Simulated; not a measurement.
# WCPd6Mn2, a composed functional +U: a self-consistent calculation at fixed positions

Program: an electronic-structure code (development build), plane waves with its own PAW datasets. The cell is a stack of two films. It was generated, and needn't be a real material.

## Input

Lengths are in Å, energies in eV and positions fractional. Keys for the starting density, mixing and convergence are left out.

```yaml
crystal:
  lattice:
    - [3.993935, -0.084288, 0.04039]
    - [0.589434, -3.293922, -0.0145]
    - [0.116944, 0.068782, 11.382111]
  atoms:
    - { symbol: W, position: [0.371367, 0.719432, 0.058755] }
    - { symbol: C, position: [0.896987, 0.462026, 0.088092] }
    - { symbol: Pd, position: [0.947951, 0.247147, 0.858502] }
    - { symbol: Pd, position: [0.466958, 0.787493, 0.859403] }
    - { symbol: Pd, position: [0.457566, 0.786575, 0.464024] }
    - { symbol: Pd, position: [0.936711, 0.297358, 0.459082] }
    - { symbol: Pd, position: [0.957251, 0.762162, 0.65803] }
    - { symbol: Pd, position: [0.944898, 0.782097, 0.260205] }
    - { symbol: Mn, position: [0.454527, 0.268995, 0.262108] }
    - { symbol: Mn, position: [0.452555, 0.292951, 0.658687] }
kpoints:
  mp_grid: { grid: [5, 6, 2], shift: [0.0, 0.0, 0.0] }
magnetization:
  spin_polarized: false
scf:
  occupations: { method: fermi_dirac }
  lower_state_search: "off"
hamiltonian:
  pseudopotentials: { kind: paw }
  xc: { exchange: { rpbe: 0.88, pbe: 0.12 }, correlation: pbesol }
  hubbard:
    projectors: all-electron-ortho-atomic
    sites: [{ species: W, l: d, u_eff: 1.47 }]
basis:
  ecutwfc: 420
```

## Result

- Free energy: -60397.1819 eV per cell, -6039.7182 eV per atom (its zero depends on the PAW datasets)
- Energy extrapolated to zero smearing: -60396.9058 eV per cell
- Valence electrons: 156
- k-points at the start of the run: 32
- Spin: not polarised

Electrons near each atom are the smooth valence density's integral over a sphere (radii in Å: W 1.40, C 1.06, Pd 1.40, Mn 1.40). The spheres may overlap, only waves up to 11 Å⁻¹ are summed, and the values aren't ionic charges.

| Atom | Electrons |
|---|---|
| W 1 | 12.37 |
| C 2 | 3.53 |
| Pd 3 | 17.49 |
| Pd 4 | 17.77 |
| Pd 5 | 17.57 |
| Pd 6 | 17.58 |
| Pd 7 | 17.44 |
| Pd 8 | 17.49 |
| Mn 9 | 14.55 |
| Mn 10 | 14.52 |

Eigenvalues of the Hubbard occupation matrices (for one spin):

- W 1 5d: 0.40 0.42 0.49 0.52 0.57

Long-wave Fourier components of the smooth valence density, as its integral over the cell times exp(-iG·r), in electrons:

| h k l | d, Å | Re | Im |
|---|---|---|---|
| 0 0 1 | 11.380 | -15.8 | 6.75 |
| 0 0 2 | 5.690 | -9.05 | 12.3 |
| 1 0 0 | 3.916 | -1.65 | -0.18 |
| 0 0 3 | 3.793 | -10.4 | 12.4 |
| 1 0 1 | 3.728 | -5.54 | -4.67 |
| 1 0 -1 | 3.678 | -3.50 | -5.91 |
| 0 1 0 | 3.281 | -2.51 | 10.3 |
| 1 0 2 | 3.260 | -10.6 | -3.29 |
| 1 0 -2 | 3.193 | -0.90 | -4.05 |
| 0 1 -1 | 3.163 | -2.01 | 3.50 |
| 0 1 1 | 3.142 | 2.46 | 6.74 |
| 0 1 -2 | 2.858 | -9.69 | -2.86 |
| 0 0 4 | 2.845 | -2.39 | 11.0 |
| 0 1 2 | 2.826 | 2.95 | 10.7 |

This state isn't known to be the ground state.
